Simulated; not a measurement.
# LaS, PBE0: a self-consistent calculation at fixed positions

Program: an electronic-structure code (development build), plane waves with its own PAW datasets. The cell is strained, with displaced atoms. It was generated, and needn't be a real material.

## Input

Lengths are in Å, energies in eV and positions fractional. Keys for the starting density, mixing and convergence are left out.

```yaml
crystal:
  lattice:
    - [0.081457, 3.047559, 3.115583]
    - [3.023741, 0.105337, 3.091703]
    - [2.949483, 2.949422, 0.179595]
  atoms:
    - { symbol: La, position: [0.047871, 0.980325, 0.002554] }
    - { symbol: S, position: [0.484486, 0.543328, 0.497103] }
kpoints:
  mp_grid: { grid: [3, 3, 3], shift: [0, 0, 0] }
magnetization:
  spin_polarized: false
scf:
  occupations: { method: fermi_dirac, width: 0.0225 }
hamiltonian:
  pseudopotentials: { kind: paw }
  xc: pbe0
basis:
  ecutwfc: 420
```

## Result

The hybrid ran on the mesh above. Its free energy and density were then corrected to a 5×5×6 mesh, by adding the change that a PBE run showed between the two meshes.

- Free energy: -7160.5093 eV per cell, -3580.2547 eV per atom (its zero depends on the PAW datasets)
- Valence electrons: 17
- k-points at the start of the run: 14
- Spin: not polarised

Electrons near each atom are the smooth valence density's integral over a sphere (radii in Å: La 1.40, S 1.32). The spheres may overlap, only waves up to 11 Å⁻¹ are summed, and the values aren't ionic charges.

| Atom | Electrons |
|---|---|
| La 1 | 8.19 |
| S 2 | 5.45 |

Long-wave Fourier components of the smooth valence density, as its integral over the cell times exp(-iG·r), in electrons:

| h k l | d, Å | Re | Im |
|---|---|---|---|
| 1 1 1 | 3.566 | 1.63 | -0.45 |
| 1 0 0 | 3.439 | 1.41 | -1.79 |
| 0 1 0 | 3.403 | 1.67 | 1.49 |
| 0 0 1 | 3.292 | 1.50 | -0.13 |
| 1 1 0 | 3.005 | 6.55 | -1.17 |
| 0 1 1 | 2.943 | 6.30 | -0.24 |
| 1 0 1 | 2.941 | 6.16 | -0.88 |
| 2 1 1 | 2.177 | 2.81 | -0.94 |
| 1 2 1 | 2.160 | 2.83 | -0.60 |
| 1 -1 0 | 2.080 | 2.36 | -0.29 |
| 1 1 2 | 2.080 | 2.48 | -0.46 |
| 1 0 -1 | 2.050 | 2.37 | -0.34 |
| 0 1 -1 | 2.034 | 2.31 | -0.06 |
| 2 2 1 | 1.868 | 0.52 | -0.23 |

This state isn't known to be the ground state.
